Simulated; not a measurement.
# AsO6C3H3, PBEsol: a self-consistent calculation at fixed positions

Program: an electronic-structure code (development build), plane waves with its own PAW datasets. The cell is a known structure type with other elements put in, at an estimated volume, with no exact symmetry. It was generated, and needn't be a real material.

## Input

Lengths are in Å, energies in eV and positions fractional. Keys for the starting density, mixing and convergence are left out.

```yaml
crystal:
  lattice:
    - [5.13353303, 2.94719055, 1.42359643]
    - [-5.2136626, 3.15486528, 1.26812398]
    - [0.13978615, -6.07713377, 1.28963688]
  atoms:
    - { symbol: As, position: [0.497082, 0.503004, 0.486351] }
    - { symbol: O, position: [0.352944, 0.362869, 0.774637] }
    - { symbol: O, position: [0.779886, 0.378092, 0.376451] }
    - { symbol: O, position: [0.341536, 0.761008, 0.364773] }
    - { symbol: O, position: [0.07842, 0.079861, 0.794414] }
    - { symbol: O, position: [0.78916, 0.06592, 0.079491] }
    - { symbol: O, position: [0.085989, 0.82529, 0.075801] }
    - { symbol: C, position: [0.102537, 0.091826, 0.647433] }
    - { symbol: C, position: [0.628974, 0.074695, 0.084052] }
    - { symbol: C, position: [0.141367, 0.654663, 0.125257] }
    - { symbol: H, position: [0.860729, 0.861895, 0.360052] }
    - { symbol: H, position: [0.349315, 0.888235, 0.890464] }
    - { symbol: H, position: [0.85031, 0.340133, 0.831622] }
kpoints:
  mp_grid: { grid: [5, 5, 5], shift: [0.0, 0.0, 0.0] }
magnetization:
  spin_polarized: false
scf:
  occupations: { method: tetrahedron }
  lower_state_search: "off"
hamiltonian:
  pseudopotentials: { kind: paw }
  xc: pbesol
total_charge: 2
basis:
  ecutwfc: 420
```

## Result

- Free energy: -8955.8264 eV per cell, -688.9097 eV per atom (its zero depends on the PAW datasets)
- Valence electrons: 64
- k-points at the start of the run: 63
- Spin: not polarised

Electrons near each atom are the smooth valence density's integral over a sphere (radii in Å: As 1.40, O 0.95, C 1.06, H 0.66). The spheres may overlap, only waves up to 11 Å⁻¹ are summed, and the values aren't ionic charges.

| Atom | Electrons |
|---|---|
| As 1 | 12.90 |
| O 2 | 5.88 |
| O 3 | 5.72 |
| O 4 | 6.24 |
| O 5 | 6.32 |
| O 6 | 6.31 |
| O 7 | 5.63 |
| C 8 | 7.11 |
| C 9 | 6.71 |
| C 10 | 6.17 |
| H 11 | 0.84 |
| H 12 | 0.88 |
| H 13 | 0.68 |

Long-wave Fourier components of the smooth valence density, as its integral over the cell times exp(-iG·r), in electrons:

| h k l | d, Å | Re | Im |
|---|---|---|---|
| 0 1 -1 | 5.336 | 9.49 | -1.36 |
| 1 -1 0 | 5.169 | 9.13 | 0.61 |
| 1 0 -1 | 5.152 | 7.67 | -1.56 |
| 1 0 0 | 3.674 | -3.50 | -4.55 |
| 0 0 1 | 3.630 | -3.88 | -3.47 |
| 0 1 0 | 3.623 | -2.69 | -1.99 |
| 1 -2 1 | 3.051 | -4.08 | 3.32 |
| 1 1 -2 | 3.041 | -3.12 | 1.44 |
| 1 -1 1 | 3.034 | -9.43 | 16.9 |
| 1 1 -1 | 3.019 | -10.9 | 18.3 |
| 2 -1 -1 | 2.948 | -5.41 | -4.33 |
| 1 -1 -1 | 2.912 | -9.05 | -15.5 |
| 0 2 -2 | 2.668 | 18.6 | 1.48 |
| 0 1 -2 | 2.619 | -7.33 | 14.2 |

This state isn't known to be the ground state.
